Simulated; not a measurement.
# HgAs2C6, r2SCAN: a self-consistent calculation at fixed positions

Program: an electronic-structure code (development build), plane waves with its own PAW datasets. The cell is a known structure type with other elements put in, at an estimated volume. It was generated, and needn't be a real material.

## Input

Lengths are in Å, energies in eV and positions fractional. Keys for the starting density, mixing and convergence are left out.

```yaml
crystal:
  lattice:
    - [4.760104, 0.0, 0.0]
    - [-2.380052, 4.122375, 0.0]
    - [0.0, 0.0, 4.892695]
  atoms:
    - { symbol: Hg, position: [0.0, 0.0, 0.0] }
    - { symbol: As, position: [0.3333, 0.6667, 0.5] }
    - { symbol: As, position: [0.6667, 0.3333, 0.5] }
    - { symbol: C, position: [0.38, 0.0, 0.2955] }
    - { symbol: C, position: [0.0, 0.38, 0.2955] }
    - { symbol: C, position: [0.62, 0.62, 0.2955] }
    - { symbol: C, position: [0.0, 0.62, 0.7045] }
    - { symbol: C, position: [0.62, 0.0, 0.7045] }
    - { symbol: C, position: [0.38, 0.38, 0.7045] }
kpoints:
  mp_grid: { grid: [5, 5, 4], shift: [0.0, 0.0, 0.0] }
magnetization:
  spin_polarized: false
scf:
  occupations: { method: fermi_dirac, width: 0.0316 }
  lower_state_search: "off"
hamiltonian:
  pseudopotentials: { kind: paw }
  xc: r2scan
basis:
  ecutwfc: 500
```

## Result

- Free energy: -25035.2392 eV per cell, -2781.6932 eV per atom (its zero depends on the PAW datasets)
- Energy extrapolated to zero smearing: -25035.2286 eV per cell
- Valence electrons: 74
- k-points at the start of the run: 33
- Spin: not polarised

Electrons near each atom are the smooth valence density's integral over a sphere (radii in Å: Hg 1.40, As 1.40, C 1.06). The spheres may overlap, only waves up to 11 Å⁻¹ are summed, and the values aren't ionic charges.

| Atom | Electrons |
|---|---|
| Hg 1 | 18.73 |
| As 2 | 16.99 |
| As 3 | 16.99 |
| C 4 | 3.96 |
| C 5 | 3.96 |
| C 6 | 3.96 |
| C 7 | 3.96 |
| C 8 | 3.96 |
| C 9 | 3.96 |

Long-wave Fourier components of the smooth valence density, as its integral over the cell times exp(-iG·r), in electrons:

| h k l | d, Å | Re | Im |
|---|---|---|---|
| 0 0 1 | 4.893 | -14.1 | 0.00 |
| 0 1 0 | 4.122 | 0.72 | 0.00 |
| 1 0 0 | 4.122 | 0.72 | 0.00 |
| 1 -1 0 | 4.122 | 0.71 | 0.00 |
| 0 1 1 | 3.152 | 23.8 | 0.00 |
| 0 1 -1 | 3.152 | 23.8 | 0.00 |
| 1 0 1 | 3.152 | 23.8 | 0.00 |
| 1 0 -1 | 3.152 | 23.8 | 0.00 |
| 1 -1 1 | 3.152 | 23.8 | 0.00 |
| 1 -1 -1 | 3.152 | 23.8 | 0.00 |
| 0 0 2 | 2.446 | 18.6 | 0.00 |
| 1 1 0 | 2.380 | 22.1 | 0.00 |
| 1 -2 0 | 2.380 | 22.1 | 0.00 |
| 2 -1 0 | 2.380 | 22.1 | 0.00 |

This state isn't known to be the ground state.
